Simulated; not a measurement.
# Pr2In4As4, PBE: a self-consistent calculation at fixed positions

Program: an electronic-structure code (development build), plane waves with its own PAW datasets. The cell is a known structure type with other elements put in, at an estimated volume. It was generated, and needn't be a real material.

## Input

Lengths are in Å, energies in eV and positions fractional. Keys for the starting density, mixing and convergence are left out.

```yaml
crystal:
  lattice:
    - [4.16952619, 0.0, 0.0]
    - [-2.08476359, 3.61091703, 0.0]
    - [0.0, 0.0, 17.73101751]
  atoms:
    - { symbol: Pr, position: [0.0, 0.0, 0.5], spin: 2.0 }
    - { symbol: Pr, position: [0.0, 0.0, 0.0], spin: 2.0 }
    - { symbol: In, position: [0.6667, 0.3333, 0.32729], spin: 0.0 }
    - { symbol: In, position: [0.3334, 0.6667, 0.82729], spin: 0.0 }
    - { symbol: In, position: [0.6667, 0.3333, 0.17271], spin: 0.0 }
    - { symbol: In, position: [0.3333, 0.6666, 0.67271], spin: 0.0 }
    - { symbol: As, position: [0.3333, 0.6667, 0.39253], spin: 0.0 }
    - { symbol: As, position: [0.6666, 0.3333, 0.89253], spin: 0.0 }
    - { symbol: As, position: [0.3333, 0.6667, 0.10747], spin: 0.0 }
    - { symbol: As, position: [0.6667, 0.3334, 0.60747], spin: 0.0 }
kpoints:
  mp_grid: { grid: [5, 5, 1], shift: [0.0, 0.0, 0.5] }
magnetization:
  spin_polarized: true
scf:
  occupations: { method: fermi_dirac }
hamiltonian:
  pseudopotentials: { kind: paw }
  xc: pbe
basis:
  ecutwfc: 420
```

## Result

- Free energy: -55690.6994 eV per cell, -5569.0699 eV per atom (its zero depends on the PAW datasets)
- Energy extrapolated to zero smearing: -55690.5292 eV per cell
- Valence electrons: 138
- k-points at the start of the run: 13 (the crystal's symmetry wasn't imposed)
- Spin: collinear
- Total spin moment of the cell: about 5.5 μB

Electrons near each atom are the smooth valence density's integral over a sphere (radii in Å: Pr 1.40, In 1.40, As 1.40). The spheres may overlap, only waves up to 11 Å⁻¹ are summed, and the values aren't ionic charges. The spin moments are the program's own, from other spheres that don't overlap.

| Atom | Electrons | Spin moment, μB |
|---|---|---|
| Pr 1 | 10.48 | 2.38 |
| Pr 2 | 10.48 | 2.39 |
| In 3 | 11.53 | 0.01 |
| In 4 | 11.53 | 0.01 |
| In 5 | 11.53 | 0.01 |
| In 6 | 11.53 | 0.01 |
| As 7 | 14.21 | -0.01 |
| As 8 | 14.21 | -0.01 |
| As 9 | 14.21 | -0.01 |
| As 10 | 14.21 | -0.01 |

Long-wave Fourier components of the smooth valence density, as its integral over the cell times exp(-iG·r), in electrons:

| h k l | d, Å | Re | Im |
|---|---|---|---|
| 0 0 2 | 8.866 | 8.44 | 0.00 |
| 0 0 4 | 4.433 | -41.6 | 0.00 |
| 0 1 0 | 3.611 | -25.9 | 0.00 |
| 1 -1 0 | 3.611 | -25.9 | 0.00 |
| 1 0 0 | 3.611 | -25.9 | 0.00 |
| 0 1 1 | 3.538 | -2.16 | -0.01 |
| 0 1 -1 | 3.538 | 2.17 | 0.01 |
| 1 -1 1 | 3.538 | -2.16 | 0.02 |
| 1 -1 -1 | 3.538 | 2.16 | -0.02 |
| 1 0 1 | 3.538 | 2.16 | -0.01 |
| 1 0 -1 | 3.538 | -2.17 | 0.01 |
| 0 1 2 | 3.344 | 17.6 | 0.01 |
| 0 1 -2 | 3.344 | 17.6 | -0.01 |
| 1 -1 2 | 3.344 | 17.6 | 0.00 |

This state isn't known to be the ground state. An open f shell has many self-consistent states, and a run often ends in a higher one.
